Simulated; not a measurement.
# Ni5Yb, ωPBEh: a self-consistent calculation at fixed positions

Program: an electronic-structure code (development build), plane waves with its own PAW datasets. The cell matches entry 1523790 of the Crystallography Open Database, at 0.976 times its volume per atom.

## Input

Lengths are in Å, energies in eV and positions fractional. Keys for the starting density, mixing and convergence are left out.

```yaml
crystal:
  lattice:
    - [4.802573, 0.0, 0.0]
    - [-2.401287, 4.159151, 0.0]
    - [0.0, 0.0, 3.933527]
  atoms:
    - { symbol: Ni, position: [0.5, 0.0, 0.5] }
    - { symbol: Ni, position: [0.5, 0.5, 0.5] }
    - { symbol: Ni, position: [0.0, 0.5, 0.5] }
    - { symbol: Yb, position: [0.0, 0.0, 0.0] }
    - { symbol: Ni, position: [0.3333, 0.6667, 0.0] }
    - { symbol: Ni, position: [0.6666, 0.3333, 0.0] }
kpoints:
  mp_grid: { grid: [3, 3, 3], shift: [0, 0, 0] }
magnetization:
  spin_polarized: false
scf:
  occupations: { method: fermi_dirac }
hamiltonian:
  pseudopotentials: { kind: paw }
  xc: wpbeh
basis:
  ecutwfc: 420
```

## Result

The hybrid ran on the mesh above. Its free energy and density were then corrected to a 4×4×5 mesh, by adding the change that a PBE run showed between the two meshes.

- Free energy: -42975.5120 eV per cell, -7162.5853 eV per atom (its zero depends on the PAW datasets)
- Valence electrons: 114
- k-points at the start of the run: 8
- Spin: not polarised

Electrons near each atom are the smooth valence density's integral over a sphere (radii in Å: Ni 1.38, Yb 1.40). The spheres may overlap, only waves up to 11 Å⁻¹ are summed, and the values aren't ionic charges.

| Atom | Electrons |
|---|---|
| Ni 1 | 17.94 |
| Ni 2 | 17.94 |
| Ni 3 | 17.94 |
| Yb 4 | 22.35 |
| Ni 5 | 17.93 |
| Ni 6 | 17.93 |

Long-wave Fourier components of the smooth valence density, as its integral over the cell times exp(-iG·r), in electrons:

| h k l | d, Å | Re | Im |
|---|---|---|---|
| 0 1 0 | 4.159 | -11.6 | 0.00 |
| 1 0 0 | 4.159 | -11.6 | 0.00 |
| 1 -1 0 | 4.159 | -11.6 | 0.00 |
| 0 0 1 | 3.933 | 3.75 | 0.00 |
| 0 1 1 | 2.858 | 16.0 | 0.00 |
| 0 1 -1 | 2.858 | 16.0 | 0.00 |
| 1 0 1 | 2.858 | 16.0 | 0.00 |
| 1 0 -1 | 2.858 | 16.0 | 0.00 |
| 1 -1 1 | 2.858 | 16.0 | 0.00 |
| 1 -1 -1 | 2.858 | 16.0 | 0.00 |
| 1 1 0 | 2.401 | 26.1 | 0.01 |
| 1 -2 0 | 2.401 | 26.1 | 0.01 |
| 2 -1 0 | 2.401 | 26.1 | 0.02 |
| 0 2 0 | 2.080 | 34.1 | 0.00 |

This state isn't known to be the ground state.
